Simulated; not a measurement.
# Au2La, PBE: a self-consistent calculation at fixed positions

Program: an electronic-structure code (development build), plane waves with its own PAW datasets. The cell is a known structure type with other elements put in, at an estimated volume. It was generated, and needn't be a real material.

## Input

Lengths are in Å, energies in eV and positions fractional. Keys for the starting density, mixing and convergence are left out.

```yaml
crystal:
  lattice:
    - [4.976269, 0.0, 0.0]
    - [-2.488134, 4.309578, 0.0]
    - [0.0, 0.0, 3.254036]
  atoms:
    - { symbol: Au, position: [0.3333, 0.6667, 0.5] }
    - { symbol: Au, position: [0.6666, 0.3333, 0.5] }
    - { symbol: La, position: [0.0, 0.0, 0.0] }
kpoints:
  mp_grid: { grid: [4, 4, 6], shift: [0.0, 0.0, 0.0] }
magnetization:
  spin_polarized: false
scf:
  occupations: { method: methfessel_paxton, width: 0.2905 }
  lower_state_search: "off"
hamiltonian:
  pseudopotentials: { kind: paw }
  xc: pbe
basis:
  ecutwfc: 420
```

## Result

- Free energy: -32551.0037 eV per cell, -10850.3346 eV per atom (its zero depends on the PAW datasets)
- Energy extrapolated to zero smearing: -32550.9985 eV per cell
- Valence electrons: 49
- k-points at the start of the run: 28
- Spin: not polarised

Electrons near each atom are the smooth valence density's integral over a sphere (radii in Å: Au 1.40, La 1.40). The spheres may overlap, only waves up to 11 Å⁻¹ are summed, and the values aren't ionic charges.

| Atom | Electrons |
|---|---|
| Au 1 | 17.84 |
| Au 2 | 17.84 |
| La 3 | 8.24 |

Long-wave Fourier components of the smooth valence density, as the integral over the cell of the density times exp(-iG·r), in electrons:

| h k l | d, Å | Re | Im |
|---|---|---|---|
| 0 1 0 | 4.310 | -8.47 | 0.00 |
| 1 0 0 | 4.310 | -8.47 | 0.00 |
| 1 -1 0 | 4.310 | -8.47 | 0.00 |
| 0 0 1 | 3.254 | -20.6 | 0.00 |
| 0 1 1 | 2.597 | 13.1 | 0.00 |
| 0 1 -1 | 2.597 | 13.1 | 0.00 |
| 1 0 1 | 2.597 | 13.1 | 0.00 |
| 1 0 -1 | 2.597 | 13.1 | 0.00 |
| 1 -1 1 | 2.597 | 13.1 | 0.00 |
| 1 -1 -1 | 2.597 | 13.1 | 0.00 |
| 1 1 0 | 2.488 | 22.0 | 0.01 |
| 1 -2 0 | 2.488 | 22.0 | 0.01 |
| 2 -1 0 | 2.488 | 22.0 | 0.01 |
| 0 2 0 | 2.155 | -6.10 | 0.00 |

This state isn't known to be the ground state.
